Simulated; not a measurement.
# Rb2O2Pd, a composed functional: a self-consistent calculation at fixed positions

Program: an electronic-structure code (development build), plane waves with its own PAW datasets. The cell is a known structure type with other elements put in, at an estimated volume. It was generated, and needn't be a real material.

## Input

Lengths are in Å, energies in eV and positions fractional. Keys for the starting density, mixing and convergence are left out.

```yaml
crystal:
  lattice:
    - [0.0, 4.276269, 0.0]
    - [4.276269, 0.0, 0.0]
    - [2.138135, 2.138135, -6.74698]
  atoms:
    - { symbol: Rb, position: [0.3451, 0.3451, 0.3098] }
    - { symbol: Rb, position: [0.6549, 0.6549, 0.6902] }
    - { symbol: O, position: [0.1273, 0.1273, 0.7454] }
    - { symbol: O, position: [0.8727, 0.8727, 0.2546] }
    - { symbol: Pd, position: [0.0, 0.0, 0.0] }
kpoints:
  mp_grid: { grid: [3, 3, 2], shift: [0, 0, 0] }
magnetization:
  spin_polarized: false
scf:
  occupations: { method: fermi_dirac }
hamiltonian:
  pseudopotentials: { kind: paw }
  xc:
    exchange: pbe
    correlation: pbe
    exx: { coeff: 0.145, omega: 0.268 }
basis:
  ecutwfc: 420
```

## Result

The hybrid ran on the mesh above. Its free energy and density were then corrected to a 5×5×3 mesh, by adding the change that a PBE run showed between the two meshes.

- Free energy: -14644.2858 eV per cell, -2928.8572 eV per atom (its zero depends on the PAW datasets)
- Valence electrons: 48
- k-points at the start of the run: 8
- Spin: not polarised

Electrons near each atom are the smooth valence density's integral over a sphere (radii in Å: Rb 1.40, O 0.95, Pd 1.40). The spheres may overlap, only waves up to 11 Å⁻¹ are summed, and the values aren't ionic charges.

| Atom | Electrons |
|---|---|
| Rb 1 | 7.47 |
| Rb 2 | 7.47 |
| O 3 | 5.71 |
| O 4 | 5.71 |
| Pd 5 | 18.43 |

Long-wave Fourier components of the smooth valence density, as its integral over the cell times exp(-iG·r), in electrons:

| h k l | d, Å | Re | Im |
|---|---|---|---|
| 0 0 1 | 6.747 | 10.6 | 0.00 |
| 0 1 0 | 4.077 | 14.8 | 0.00 |
| 0 1 1 | 4.077 | 14.8 | 0.00 |
| 1 0 0 | 4.077 | 14.8 | 0.00 |
| 1 0 1 | 4.077 | 14.8 | 0.00 |
| 0 0 2 | 3.373 | -4.01 | 0.00 |
| 0 1 2 | 3.099 | 13.5 | 0.00 |
| 0 1 -1 | 3.099 | 13.5 | 0.00 |
| 1 0 2 | 3.099 | 13.5 | 0.00 |
| 1 0 -1 | 3.099 | 13.5 | 0.00 |
| 1 -1 0 | 3.024 | 29.0 | 0.00 |
| 1 1 1 | 3.024 | 29.0 | 0.00 |
| 1 1 2 | 2.759 | 7.55 | 0.00 |
| 1 -1 1 | 2.759 | 7.55 | 0.00 |

This state isn't known to be the ground state.
